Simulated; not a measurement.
# Pd12Hf4, a composed functional: a self-consistent calculation at fixed positions

Program: an electronic-structure code (development build), plane waves with its own PAW datasets. The cell is strained, with displaced atoms. It was generated, and needn't be a real material.

## Input

Lengths are in Å, energies in eV and positions fractional. Keys for the starting density, mixing and convergence are left out.

```yaml
crystal:
  lattice:
    - [2.792197, 4.863829, 0.007884]
    - [-2.811438, 4.874938, 0.006342]
    - [0.002532, 0.013494, 9.18538]
  atoms:
    - { symbol: Pd, position: [0.520978, 0.501906, 0.996385] }
    - { symbol: Pd, position: [0.517231, 0.000592, 0.489915] }
    - { symbol: Pd, position: [0.986281, 0.501789, 0.982445] }
    - { symbol: Pd, position: [0.477831, 0.478991, 0.504629] }
    - { symbol: Pd, position: [0.515324, 0.994626, 0.004104] }
    - { symbol: Pd, position: [0.988808, 0.520368, 0.479206] }
    - { symbol: Pd, position: [0.816231, 0.861881, 0.249236] }
    - { symbol: Pd, position: [0.178564, 0.658971, 0.756984] }
    - { symbol: Pd, position: [0.329087, 0.811536, 0.251065] }
    - { symbol: Pd, position: [0.158149, 0.161199, 0.763949] }
    - { symbol: Pd, position: [0.83413, 0.320083, 0.258073] }
    - { symbol: Pd, position: [0.658909, 0.183117, 0.743492] }
    - { symbol: Hf, position: [0.35336, 0.320987, 0.249258] }
    - { symbol: Hf, position: [0.652948, 0.674457, 0.753612] }
    - { symbol: Hf, position: [0.012674, 0.993702, 0.020353] }
    - { symbol: Hf, position: [0.986111, 0.015367, 0.496669] }
kpoints:
  mp_grid: { grid: [4, 4, 2], shift: [0.5, 0.0, 0.5] }
magnetization:
  spin_polarized: false
scf:
  occupations: { method: fermi_dirac }
  lower_state_search: "off"
hamiltonian:
  pseudopotentials: { kind: paw }
  xc:
    exchange: { pbe: { weight: 1.0, kappa: 0.534, mu: 0.1742 } }
    correlation: pbesol
basis:
  ecutwfc: 420
```

## Result

- Free energy: -145974.2376 eV per cell, -9123.3899 eV per atom (its zero depends on the PAW datasets)
- Energy extrapolated to zero smearing: -145974.1908 eV per cell
- Valence electrons: 320
- k-points at the start of the run: 16
- Spin: not polarised

Electrons near each atom are the smooth valence density's integral over a sphere (radii in Å: Pd 1.40, Hf 1.40). The spheres may overlap, only waves up to 11 Å⁻¹ are summed, and the values aren't ionic charges.

| Atom | Electrons |
|---|---|
| Pd 1 | 17.54 |
| Pd 2 | 17.54 |
| Pd 3 | 17.54 |
| Pd 4 | 17.57 |
| Pd 5 | 17.52 |
| Pd 6 | 17.49 |
| Pd 7 | 17.65 |
| Pd 8 | 17.48 |
| Pd 9 | 17.54 |
| Pd 10 | 17.47 |
| Pd 11 | 17.59 |
| Pd 12 | 17.50 |
| Hf 13 | 24.12 |
| Hf 14 | 24.06 |
| Hf 15 | 24.10 |
| Hf 16 | 24.08 |

Long-wave Fourier components of the smooth valence density, as its integral over the cell times exp(-iG·r), in electrons:

| h k l | d, Å | Re | Im |
|---|---|---|---|
| 0 0 1 | 9.185 | 1.20 | -4.70 |
| 1 1 0 | 4.869 | 14.1 | 4.62 |
| 0 1 0 | 4.865 | 9.21 | -2.86 |
| 1 0 0 | 4.849 | 1.08 | 6.01 |
| 0 0 2 | 4.593 | -1.33 | 8.49 |
| 1 1 1 | 4.307 | 14.6 | -12.6 |
| 0 1 1 | 4.301 | -12.6 | -3.56 |
| 0 1 -1 | 4.298 | 12.3 | 13.1 |
| 1 1 -1 | 4.297 | -17.0 | -7.22 |
| 1 0 1 | 4.291 | -7.39 | -3.88 |
| 1 0 -1 | 4.285 | 8.32 | 0.28 |
| 1 1 2 | 3.346 | 14.9 | -10.1 |
| 0 1 2 | 3.341 | 15.8 | -8.33 |
| 0 1 -2 | 3.338 | 16.0 | 10.8 |

This state isn't known to be the ground state.
